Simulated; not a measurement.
# Bi2O4Br2Sr2, PBE: a self-consistent calculation at fixed positions

Program: an electronic-structure code (development build), plane waves with its own PAW datasets. The cell is strained, with displaced atoms. It was generated, and needn't be a real material.

## Input

Lengths are in Å, energies in eV and positions fractional. Keys for the starting density, mixing and convergence are left out.

```yaml
crystal:
  lattice:
    - [5.782602, 0.048194, 0.061297]
    - [2.837719, -6.319851, 0.067914]
    - [-0.060005, 0.032812, -5.653706]
  atoms:
    - { symbol: Bi, position: [0.077983, 0.836214, 0.747549] }
    - { symbol: Bi, position: [0.915891, 0.156776, 0.255567] }
    - { symbol: O, position: [0.244078, 0.997401, 0.996084] }
    - { symbol: O, position: [0.756707, 0.993109, 0.509239] }
    - { symbol: O, position: [0.743897, 0.997849, 0.002028] }
    - { symbol: O, position: [0.251062, 0.003337, 0.509036] }
    - { symbol: Br, position: [0.747623, 0.510116, 0.753074] }
    - { symbol: Br, position: [0.251474, 0.490965, 0.252972] }
    - { symbol: Sr, position: [0.395354, 0.21076, 0.747997] }
    - { symbol: Sr, position: [0.620112, 0.777922, 0.245255] }
kpoints:
  mp_grid: { grid: [4, 3, 3], shift: [0.0, 0.0, 0.0] }
magnetization:
  spin_polarized: false
scf:
  occupations: { method: fermi_dirac }
  lower_state_search: "off"
hamiltonian:
  pseudopotentials: { kind: paw }
  xc: pbe
basis:
  ecutwfc: 420
```

## Result

- Free energy: -39726.7285 eV per cell, -3972.6729 eV per atom (its zero depends on the PAW datasets)
- Energy extrapolated to zero smearing: -39726.7285 eV per cell
- Valence electrons: 88
- k-points at the start of the run: 19
- Spin: not polarised

Electrons near each atom are the smooth valence density's integral over a sphere (radii in Å: Bi 1.40, O 0.95, Br 1.40, Sr 1.40). The spheres may overlap, only waves up to 11 Å⁻¹ are summed, and the values aren't ionic charges.

| Atom | Electrons |
|---|---|
| Bi 1 | 12.76 |
| Bi 2 | 12.71 |
| O 3 | 5.64 |
| O 4 | 5.67 |
| O 5 | 5.65 |
| O 6 | 5.64 |
| Br 7 | 6.10 |
| Br 8 | 6.10 |
| Sr 9 | 8.14 |
| Sr 10 | 8.10 |

Long-wave Fourier components of the smooth valence density, as the integral over the cell of the density times exp(-iG·r), in electrons:

| h k l | d, Å | Re | Im |
|---|---|---|---|
| 0 1 0 | 6.343 | 28.2 | 0.75 |
| 0 0 1 | 5.652 | -0.44 | 0.75 |
| 1 0 0 | 5.295 | 9.17 | 0.90 |
| 1 1 0 | 5.227 | 8.01 | 0.98 |
| 0 1 -1 | 4.245 | 5.30 | -0.25 |
| 0 1 1 | 4.195 | -5.75 | 1.21 |
| 1 0 -1 | 3.893 | -9.85 | 0.45 |
| 1 1 -1 | 3.885 | 7.75 | 0.07 |
| 1 0 1 | 3.836 | 8.42 | 0.04 |
| 1 1 1 | 3.792 | -8.40 | -0.51 |
| 1 -1 0 | 3.441 | 6.86 | -0.46 |
| 1 2 0 | 3.386 | 5.81 | 0.16 |
| 0 2 0 | 3.171 | 8.73 | -0.53 |
| 1 -1 -1 | 2.943 | -29.6 | 0.57 |

This state isn't known to be the ground state.
